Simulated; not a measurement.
# Ca2IP, PBEsol: a self-consistent calculation at fixed positions

Program: an electronic-structure code (development build), plane waves with its own PAW datasets. The cell is strained, with displaced atoms. It was generated, and needn't be a real material.

## Input

Lengths are in Å, energies in eV and positions fractional. Keys for the starting density, mixing and convergence are left out.

```yaml
crystal:
  lattice:
    - [4.25268, 0.00066, 0.003365]
    - [-2.125768, 3.66985, -0.004253]
    - [-2.120375, 1.217969, 7.281896]
  atoms:
    - { symbol: Ca, position: [0.304185, 0.776639, 0.720488] }
    - { symbol: Ca, position: [0.800425, 0.310898, 0.303789] }
    - { symbol: I, position: [0.02746, 0.032183, 0.989007] }
    - { symbol: P, position: [0.411719, 0.462247, 0.485943] }
kpoints:
  mp_grid: { grid: [5, 5, 3], shift: [0.5, 0.0, 0.0] }
magnetization:
  spin_polarized: false
scf:
  occupations: { method: fermi_dirac }
  lower_state_search: "off"
hamiltonian:
  pseudopotentials: { kind: paw }
  xc: pbesol
basis:
  ecutwfc: 420
```

## Result

- Free energy: -11764.7516 eV per cell, -2941.1879 eV per atom (its zero depends on the PAW datasets)
- Energy extrapolated to zero smearing: -11764.7515 eV per cell
- Valence electrons: 42
- k-points at the start of the run: 38
- Spin: not polarised

Electrons near each atom are the smooth valence density's integral over a sphere (radii in Å: Ca 1.40, I 1.40, P 1.39). The spheres may overlap, only waves up to 11 Å⁻¹ are summed, and the values aren't ionic charges.

| Atom | Electrons |
|---|---|
| Ca 1 | 8.47 |
| Ca 2 | 8.58 |
| I 3 | 15.18 |
| P 4 | 4.54 |

Long-wave Fourier components of the smooth valence density, as the integral over the cell of the density times exp(-iG·r), in electrons:

| h k l | d, Å | Re | Im |
|---|---|---|---|
| 0 0 1 | 7.284 | 6.28 | 1.01 |
| 0 0 2 | 3.642 | 3.19 | 3.83 |
| 1 0 0 | 3.630 | 9.13 | -3.42 |
| 1 -1 -1 | 3.627 | 13.9 | -0.98 |
| 0 1 0 | 3.620 | 7.52 | -2.64 |
| 1 -1 0 | 3.489 | 1.31 | 1.81 |
| 1 0 -1 | 3.487 | 1.58 | 1.44 |
| 0 1 1 | 3.478 | 2.66 | 3.35 |
| 1 0 1 | 3.053 | 21.8 | -4.19 |
| 1 -1 -2 | 3.049 | 21.1 | 0.09 |
| 0 1 -1 | 3.049 | 22.8 | -4.66 |
| 1 -1 1 | 2.818 | 9.62 | 0.14 |
| 1 0 -2 | 2.814 | 13.1 | -4.47 |
| 0 1 2 | 2.809 | 13.9 | -3.79 |

This state isn't known to be the ground state.
